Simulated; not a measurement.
# Tb2Ru6B4, PBEsol: a self-consistent calculation at fixed positions

Program: an electronic-structure code (development build), plane waves with its own PAW datasets. The cell is strained, with displaced atoms. It was generated, and needn't be a real material.

## Input

Lengths are in Å, energies in eV and positions fractional. Keys for the starting density, mixing and convergence are left out.

```yaml
crystal:
  lattice:
    - [5.412419, 0.037839, 0.065569]
    - [-2.637523, 4.404712, 2.997404]
    - [0.071833, -0.104216, 6.225142]
  atoms:
    - { symbol: Tb, position: [0.005876, 0.003012, 0.999638] }
    - { symbol: Tb, position: [0.996427, 0.998154, 0.495103] }
    - { symbol: Ru, position: [0.497154, 0.994141, 0.247739] }
    - { symbol: Ru, position: [0.493417, 0.988863, 0.757183] }
    - { symbol: Ru, position: [0.502903, 0.500988, 0.992912] }
    - { symbol: Ru, position: [0.49117, 0.489902, 0.503397] }
    - { symbol: Ru, position: [0.994643, 0.49478, 0.003781] }
    - { symbol: Ru, position: [0.001036, 0.501774, 0.502734] }
    - { symbol: B, position: [0.33788, 0.669387, 0.16634] }
    - { symbol: B, position: [0.334915, 0.666581, 0.666591] }
    - { symbol: B, position: [0.672021, 0.338693, 0.331033] }
    - { symbol: B, position: [0.668359, 0.33908, 0.831093] }
kpoints:
  mp_grid: { grid: [4, 4, 4], shift: [0.0, 0.0, 0.0] }
magnetization:
  spin_polarized: false
scf:
  occupations: { method: fermi_dirac }
  lower_state_search: "off"
hamiltonian:
  pseudopotentials: { kind: paw }
  xc: pbesol
basis:
  ecutwfc: 420
```

## Result

- Free energy: -55178.8596 eV per cell, -4598.2383 eV per atom (its zero depends on the PAW datasets)
- Energy extrapolated to zero smearing: -55178.0599 eV per cell
- Valence electrons: 146
- k-points at the start of the run: 36
- Spin: not polarised

Electrons near each atom are the smooth valence density's integral over a sphere (radii in Å: Tb 1.40, Ru 1.40, B 1.15). The spheres may overlap, only waves up to 11 Å⁻¹ are summed, and the values aren't ionic charges.

| Atom | Electrons |
|---|---|
| Tb 1 | 17.05 |
| Tb 2 | 17.04 |
| Ru 3 | 15.73 |
| Ru 4 | 15.71 |
| Ru 5 | 15.67 |
| Ru 6 | 15.65 |
| Ru 7 | 15.62 |
| Ru 8 | 15.61 |
| B 9 | 3.25 |
| B 10 | 3.24 |
| B 11 | 3.16 |
| B 12 | 3.24 |

Long-wave Fourier components of the smooth valence density, as its integral over the cell times exp(-iG·r), in electrons:

| h k l | d, Å | Re | Im |
|---|---|---|---|
| 0 0 1 | 5.194 | 0.80 | 0.33 |
| 0 1 1 | 5.025 | 0.38 | -1.38 |
| 1 0 0 | 4.661 | 0.23 | -1.02 |
| 1 -1 0 | 4.600 | 0.31 | 0.17 |
| 0 1 0 | 4.473 | 0.16 | 0.35 |
| 1 0 1 | 4.132 | -0.43 | -0.77 |
| 1 -1 -1 | 4.035 | -0.62 | -0.93 |
| 0 1 2 | 3.110 | -30.0 | -0.23 |
| 1 -1 1 | 3.054 | -0.64 | 0.07 |
| 1 0 -1 | 3.048 | -0.91 | 1.44 |
| 1 1 1 | 3.017 | -0.04 | -2.90 |
| 1 -2 -1 | 2.947 | -0.13 | 0.01 |
| 0 1 -1 | 2.727 | 0.81 | 0.81 |
| 2 -1 0 | 2.705 | 8.18 | -0.67 |

This state isn't known to be the ground state.
